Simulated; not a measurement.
# Br6Gd4, r2SCAN: a self-consistent calculation at fixed positions

Program: an electronic-structure code (development build), plane waves with its own PAW datasets. The cell is strained, with displaced atoms. It was generated, and needn't be a real material.

## Input

Lengths are in Å, energies in eV and positions fractional. Keys for the starting density, mixing and convergence are left out.

```yaml
crystal:
  lattice:
    - [-0.017193, 4.050512, 0.094271]
    - [8.478656, -2.060691, 0.064773]
    - [-3.181915, 1.815985, -9.480023]
  atoms:
    - { symbol: Br, position: [0.968252, 0.640416, 0.716684] }
    - { symbol: Br, position: [0.079966, 0.34757, 0.268518] }
    - { symbol: Br, position: [0.707602, 0.651807, 0.108223] }
    - { symbol: Br, position: [0.225417, 0.340622, 0.886006] }
    - { symbol: Gd, position: [0.437773, 0.792785, 0.988327] }
    - { symbol: Gd, position: [0.610041, 0.233734, 0.059385] }
    - { symbol: Gd, position: [0.059095, 0.991684, 0.723001] }
    - { symbol: Gd, position: [0.881336, 0.034948, 0.287295] }
    - { symbol: Br, position: [0.651374, 0.805349, 0.505428] }
    - { symbol: Br, position: [0.318584, 0.204335, 0.507036] }
kpoints:
  mp_grid: { grid: [5, 3, 2], shift: [0.5, 0.0, 0.5] }
magnetization:
  spin_polarized: false
scf:
  occupations: { method: methfessel_paxton, width: 0.0861 }
hamiltonian:
  pseudopotentials: { kind: paw }
  xc: r2scan
basis:
  ecutwfc: 500
```

## Result

- Free energy: -54126.9234 eV per cell, -5412.6923 eV per atom (its zero depends on the PAW datasets)
- Energy extrapolated to zero smearing: -54126.9370 eV per cell
- Valence electrons: 114
- k-points at the start of the run: 15
- Spin: not polarised

Electrons near each atom are the smooth valence density's integral over a sphere (radii in Å: Br 1.40, Gd 1.40). The spheres may overlap, only waves up to 11 Å⁻¹ are summed, and the values aren't ionic charges.

| Atom | Electrons |
|---|---|
| Br 1 | 6.09 |
| Br 2 | 6.23 |
| Br 3 | 6.25 |
| Br 4 | 6.18 |
| Gd 5 | 15.89 |
| Gd 6 | 15.85 |
| Gd 7 | 15.81 |
| Gd 8 | 15.85 |
| Br 9 | 6.13 |
| Br 10 | 6.13 |

Long-wave Fourier components of the smooth valence density, as its integral over the cell times exp(-iG·r), in electrons:

| h k l | d, Å | Re | Im |
|---|---|---|---|
| 0 0 1 | 9.477 | 20.4 | -4.02 |
| 0 1 0 | 7.999 | 27.6 | -3.72 |
| 0 1 -1 | 7.436 | 6.08 | 0.83 |
| 0 1 1 | 5.312 | -19.9 | 0.78 |
| 0 1 -2 | 4.833 | -13.4 | 4.21 |
| 0 0 2 | 4.738 | 0.96 | -7.49 |
| 0 2 -1 | 4.215 | -18.0 | -0.18 |
| 0 2 0 | 3.999 | -11.5 | -0.17 |
| 1 0 0 | 3.920 | 2.90 | 5.59 |
| 1 -1 1 | 3.890 | -3.01 | 6.23 |
| 1 -1 0 | 3.835 | 12.1 | 8.73 |
| 1 0 1 | 3.731 | -3.72 | 8.39 |
| 0 2 -2 | 3.718 | -36.1 | 0.25 |
| 0 1 2 | 3.591 | -11.9 | 6.18 |

This state isn't known to be the ground state.
